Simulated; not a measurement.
# KSbF6, a composed functional: a self-consistent calculation at fixed positions

Program: an electronic-structure code (development build), plane waves with its own PAW datasets. The cell is a known structure type with other elements put in, at an estimated volume. It was generated, and needn't be a real material.

## Input

Lengths are in Å, energies in eV and positions fractional. Keys for the starting density, mixing and convergence are left out.

```yaml
crystal:
  lattice:
    - [3.886938, 2.244127, 2.708337]
    - [-3.886938, 2.244127, 2.708337]
    - [0.0, -4.488253, 2.708337]
  atoms:
    - { symbol: K, position: [0.5, 0.5, 0.5] }
    - { symbol: Sb, position: [0.0, 0.0, 0.0] }
    - { symbol: F, position: [0.1993, 0.2839, 0.9179] }
    - { symbol: F, position: [0.9179, 0.1993, 0.2839] }
    - { symbol: F, position: [0.2839, 0.9179, 0.1993] }
    - { symbol: F, position: [0.8007, 0.7161, 0.0821] }
    - { symbol: F, position: [0.0821, 0.8007, 0.7161] }
    - { symbol: F, position: [0.7161, 0.0821, 0.8007] }
kpoints:
  mp_grid: { grid: [2, 2, 2], shift: [0, 0, 0] }
magnetization:
  spin_polarized: false
scf:
  occupations: { method: fermi_dirac }
hamiltonian:
  pseudopotentials: { kind: paw }
  xc: { preset: r2scan0, exx: 0.098 }
basis:
  ecutwfc: 500
```

## Result

The hybrid ran on the mesh above. Its free energy and density were then corrected to a 4×4×4 mesh, by adding the change that an r2SCAN run showed between the two meshes.

- Free energy: -12903.4129 eV per cell, -1612.9266 eV per atom (its zero depends on the PAW datasets)
- Valence electrons: 66
- k-points at the start of the run: 4
- Spin: not polarised

Electrons near each atom are the smooth valence density's integral over a sphere (radii in Å: K 1.40, Sb 1.40, F 0.96). The spheres may overlap, only waves up to 11 Å⁻¹ are summed, and the values aren't ionic charges.

| Atom | Electrons |
|---|---|
| K 1 | 7.76 |
| Sb 2 | 14.93 |
| F 3 | 6.81 |
| F 4 | 6.81 |
| F 5 | 6.81 |
| F 6 | 6.81 |
| F 7 | 6.81 |
| F 8 | 6.81 |

Long-wave Fourier components of the smooth valence density, as the integral over the cell of the density times exp(-iG·r), in electrons:

| h k l | d, Å | Re | Im |
|---|---|---|---|
| 0 0 1 | 5.184 | 17.4 | 0.00 |
| 1 0 0 | 5.184 | 17.4 | 0.00 |
| 0 1 0 | 5.184 | 17.4 | 0.00 |
| 1 0 -1 | 3.887 | 16.2 | 0.00 |
| 1 -1 0 | 3.887 | 16.2 | 0.00 |
| 0 1 -1 | 3.887 | 16.2 | 0.00 |
| 1 0 1 | 3.478 | 15.7 | 0.00 |
| 1 1 0 | 3.478 | 15.7 | 0.00 |
| 0 1 1 | 3.478 | 15.7 | 0.00 |
| 1 1 -1 | 3.110 | 10.2 | 0.00 |
| 1 -1 1 | 3.110 | 10.2 | 0.00 |
| 1 -1 -1 | 3.110 | 10.2 | 0.00 |
| 1 1 1 | 2.708 | -21.9 | 0.00 |
| 0 0 2 | 2.592 | -0.04 | 0.00 |

This state isn't known to be the ground state.
